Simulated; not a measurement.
# Cl12Ti4, a composed functional: a self-consistent calculation at fixed positions

Program: an electronic-structure code (development build), plane waves with its own PAW datasets. The cell is a known structure type with other elements put in, then strained and with its atoms displaced. It was generated, and needn't be a real material.

## Input

Lengths are in Å, energies in eV and positions fractional. Keys for the starting density, mixing and convergence are left out.

```yaml
crystal:
  lattice:
    - [3.090653, 4.942621, 0.00858]
    - [3.098569, -4.947553, -0.005354]
    - [0.204032, -0.01707, -12.059334]
  atoms:
    - { symbol: Cl, position: [0.998696, 0.665797, 0.625017] }
    - { symbol: Cl, position: [0.376779, 0.008783, 0.88027] }
    - { symbol: Cl, position: [0.985836, 0.32728, 0.38342] }
    - { symbol: Cl, position: [0.662494, 0.000902, 0.112119] }
    - { symbol: Ti, position: [0.996327, 0.968712, 0.755363] }
    - { symbol: Ti, position: [0.980476, 0.02502, 0.25329] }
    - { symbol: Cl, position: [0.669975, 0.98685, 0.652412] }
    - { symbol: Cl, position: [0.984447, 0.301523, 0.864508] }
    - { symbol: Cl, position: [0.315426, 0.992741, 0.352648] }
    - { symbol: Cl, position: [0.020905, 0.691001, 0.136982] }
    - { symbol: Ti, position: [0.309273, 0.688924, 0.753781] }
    - { symbol: Ti, position: [0.691296, 0.315825, 0.253187] }
    - { symbol: Cl, position: [0.334267, 0.324498, 0.638322] }
    - { symbol: Cl, position: [0.657853, 0.652024, 0.875588] }
    - { symbol: Cl, position: [0.662188, 0.65472, 0.363417] }
    - { symbol: Cl, position: [0.345075, 0.364028, 0.134082] }
kpoints:
  mp_grid: { grid: [4, 4, 2], shift: [0.5, 0.5, 0.5] }
magnetization:
  spin_polarized: false
scf:
  occupations: { method: cold, width: 0.2563 }
  lower_state_search: "off"
hamiltonian:
  pseudopotentials: { kind: paw }
  xc: { exchange: { slater: 0.73, pbe: 0.27 }, correlation: pbe }
basis:
  ecutwfc: 420
```

## Result

- Free energy: -22295.4580 eV per cell, -1393.4661 eV per atom (its zero depends on the PAW datasets)
- Energy extrapolated to zero smearing: -22295.4048 eV per cell
- Valence electrons: 132
- k-points at the start of the run: 16
- Spin: not polarised

Electrons near each atom are the smooth valence density's integral over a sphere (radii in Å: Cl 1.28, Ti 1.40). The spheres may overlap, only waves up to 11 Å⁻¹ are summed, and the values aren't ionic charges.

| Atom | Electrons |
|---|---|
| Cl 1 | 6.20 |
| Cl 2 | 6.16 |
| Cl 3 | 6.22 |
| Cl 4 | 6.13 |
| Ti 5 | 10.94 |
| Ti 6 | 10.88 |
| Cl 7 | 6.23 |
| Cl 8 | 6.17 |
| Cl 9 | 6.19 |
| Cl 10 | 6.13 |
| Ti 11 | 10.91 |
| Ti 12 | 10.86 |
| Cl 13 | 6.13 |
| Cl 14 | 6.13 |
| Cl 15 | 6.16 |
| Cl 16 | 6.12 |

Long-wave Fourier components of the smooth valence density, as its integral over the cell times exp(-iG·r), in electrons:

| h k l | d, Å | Re | Im |
|---|---|---|---|
| 0 0 1 | 12.059 | 1.93 | 0.33 |
| 0 0 2 | 6.030 | -46.6 | 2.15 |
| 0 1 0 | 5.250 | 12.1 | 0.62 |
| 1 0 0 | 5.242 | 10.8 | 2.36 |
| 1 -1 0 | 4.945 | 4.96 | 1.37 |
| 0 1 1 | 4.841 | -16.4 | 1.92 |
| 1 0 1 | 4.830 | 12.9 | -0.38 |
| 0 1 -1 | 4.787 | 20.7 | -0.69 |
| 1 0 -1 | 4.786 | -19.3 | 1.06 |
| 1 -1 -1 | 4.580 | 10.3 | 1.81 |
| 1 -1 1 | 4.571 | -11.7 | 1.30 |
| 0 0 3 | 4.020 | 2.12 | -0.69 |
| 0 1 2 | 3.990 | -8.94 | 0.42 |
| 1 0 2 | 3.981 | -12.0 | -0.41 |

This state isn't known to be the ground state.
